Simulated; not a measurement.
# Cd2H4O4, PBE: a self-consistent calculation at fixed positions

Program: an electronic-structure code (development build), plane waves with its own PAW datasets. The cell comes from a database entry, at a slightly scaled volume.

## Input

Lengths are in Å, energies in eV and positions fractional. Keys for the starting density, mixing and convergence are left out.

```yaml
crystal:
  lattice:
    - [-0.090682, 0.0, 3.417185]
    - [5.687944, 0.0, 0.0]
    - [2.798631, 5.133108, 1.708593]
  atoms:
    - { symbol: Cd, position: [0.84746, 0.84746, 0.30508] }
    - { symbol: Cd, position: [0.15254, 0.15254, 0.69492] }
    - { symbol: H, position: [0.162532, 0.675914, 0.67609] }
    - { symbol: H, position: [0.838622, 0.352004, 0.32391] }
    - { symbol: H, position: [0.832, 0.5, 0.0] }
    - { symbol: O, position: [0.489, 0.115, 0.0] }
    - { symbol: O, position: [0.2154, 0.5994, 0.5592] }
    - { symbol: O, position: [0.7746, 0.1586, 0.4408] }
    - { symbol: H, position: [0.25, 0.666, 0.0] }
    - { symbol: O, position: [0.942, 0.687, 1.0] }
kpoints:
  mp_grid: { grid: [6, 4, 4], shift: [0.0, 0.5, 0.5] }
magnetization:
  spin_polarized: false
scf:
  occupations: { method: fermi_dirac }
  lower_state_search: "off"
hamiltonian:
  pseudopotentials: { kind: paw }
  xc: pbe
basis:
  ecutwfc: 420
```

## Result

- Free energy: -18840.0114 eV per cell, -1884.0011 eV per atom (its zero depends on the PAW datasets)
- Energy extrapolated to zero smearing: -18840.0076 eV per cell
- Valence electrons: 68
- k-points at the start of the run: 48
- Spin: not polarised

Electrons near each atom are the smooth valence density's integral over a sphere (radii in Å: Cd 1.40, H 0.66, O 0.95). The spheres may overlap, only waves up to 11 Å⁻¹ are summed, and the values aren't ionic charges.

| Atom | Electrons |
|---|---|
| Cd 1 | 18.72 |
| Cd 2 | 18.72 |
| H 3 | 1.06 |
| H 4 | 1.06 |
| H 5 | 0.72 |
| O 6 | 5.49 |
| O 7 | 5.82 |
| O 8 | 5.82 |
| H 9 | 0.83 |
| O 10 | 5.82 |

Long-wave Fourier components of the smooth valence density, as its integral over the cell times exp(-iG·r), in electrons:

| h k l | d, Å | Re | Im |
|---|---|---|---|
| 0 0 1 | 5.133 | -10.1 | 0.00 |
| 0 1 0 | 4.974 | 18.3 | 0.47 |
| 0 1 1 | 4.974 | 18.3 | 0.47 |
| 1 0 0 | 3.242 | 18.4 | 1.31 |
| 1 0 1 | 3.242 | 18.4 | 1.31 |
| 1 -1 0 | 2.964 | 15.0 | -1.99 |
| 0 1 -1 | 2.932 | -20.3 | 4.72 |
| 0 1 2 | 2.932 | -20.3 | 4.72 |
| 1 1 1 | 2.895 | 12.7 | -0.40 |
| 0 2 1 | 2.843 | 25.2 | 0.97 |
| 1 -1 -1 | 2.567 | -5.68 | -11.9 |
| 1 -1 1 | 2.567 | -5.68 | -11.9 |
| 0 0 2 | 2.567 | -4.40 | 0.00 |
| 1 1 0 | 2.522 | -8.17 | 10.3 |

This state isn't known to be the ground state.
